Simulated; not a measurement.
# Rh4Mn2Sn2, PBE: a self-consistent calculation at fixed positions

Program: an electronic-structure code (development build), plane waves with its own PAW datasets. The cell is strained, with displaced atoms. It was generated, and needn't be a real material.

## Input

Lengths are in Å, energies in eV and positions fractional. Keys for the starting density, mixing and convergence are left out.

```yaml
crystal:
  lattice:
    - [-2.943076, -0.021964, 2.954085]
    - [3.084909, -0.00345, 3.095919]
    - [0.018513, 6.213402, -0.025414]
  atoms:
    - { symbol: Rh, position: [0.959231, 0.399588, 0.296104] }
    - { symbol: Rh, position: [0.539402, 0.03996, 0.725402] }
    - { symbol: Rh, position: [0.992256, 0.52058, 0.771724] }
    - { symbol: Rh, position: [0.514243, 0.013156, 0.207408] }
    - { symbol: Mn, position: [0.970423, 0.023548, 0.020206] }
    - { symbol: Mn, position: [0.461233, 0.515927, 0.493243] }
    - { symbol: Sn, position: [0.023158, 0.966278, 0.473114] }
    - { symbol: Sn, position: [0.506265, 0.522657, 0.959091] }
kpoints:
  mp_grid: { grid: [4, 4, 3], shift: [0.5, 0.0, 0.5] }
magnetization:
  spin_polarized: false
scf:
  occupations: { method: fermi_dirac }
  lower_state_search: "off"
hamiltonian:
  pseudopotentials: { kind: paw }
  xc: pbe
basis:
  ecutwfc: 420
```

## Result

- Free energy: -45454.5110 eV per cell, -5681.8139 eV per atom (its zero depends on the PAW datasets)
- Energy extrapolated to zero smearing: -45454.2642 eV per cell
- Valence electrons: 126
- k-points at the start of the run: 24
- Spin: not polarised

Electrons near each atom are the smooth valence density's integral over a sphere (radii in Å: Rh 1.40, Mn 1.40, Sn 1.40). The spheres may overlap, only waves up to 11 Å⁻¹ are summed, and the values aren't ionic charges.

| Atom | Electrons |
|---|---|
| Rh 1 | 16.85 |
| Rh 2 | 16.53 |
| Rh 3 | 16.66 |
| Rh 4 | 16.68 |
| Mn 5 | 14.99 |
| Mn 6 | 14.76 |
| Sn 7 | 12.96 |
| Sn 8 | 12.83 |

Long-wave Fourier components of the smooth valence density, as its integral over the cell times exp(-iG·r), in electrons:

| h k l | d, Å | Re | Im |
|---|---|---|---|
| 0 0 1 | 6.213 | -0.93 | -0.40 |
| 0 1 0 | 4.370 | 2.03 | -7.63 |
| 1 0 0 | 4.170 | 0.09 | 6.67 |
| 0 1 -1 | 3.577 | 13.9 | 6.47 |
| 0 1 1 | 3.572 | 0.65 | -8.42 |
| 1 0 -1 | 3.479 | 0.89 | 9.52 |
| 1 0 1 | 3.446 | 1.49 | 1.48 |
| 0 0 2 | 3.107 | -3.73 | 5.23 |
| 1 1 0 | 3.022 | -0.60 | 0.46 |
| 1 -1 0 | 3.011 | -6.67 | 7.09 |
| 1 1 -1 | 2.727 | 9.58 | 3.25 |
| 1 -1 -1 | 2.717 | -4.79 | 3.86 |
| 1 1 1 | 2.709 | -11.6 | -4.80 |
| 1 -1 1 | 2.703 | 5.67 | -0.01 |

This state isn't known to be the ground state.
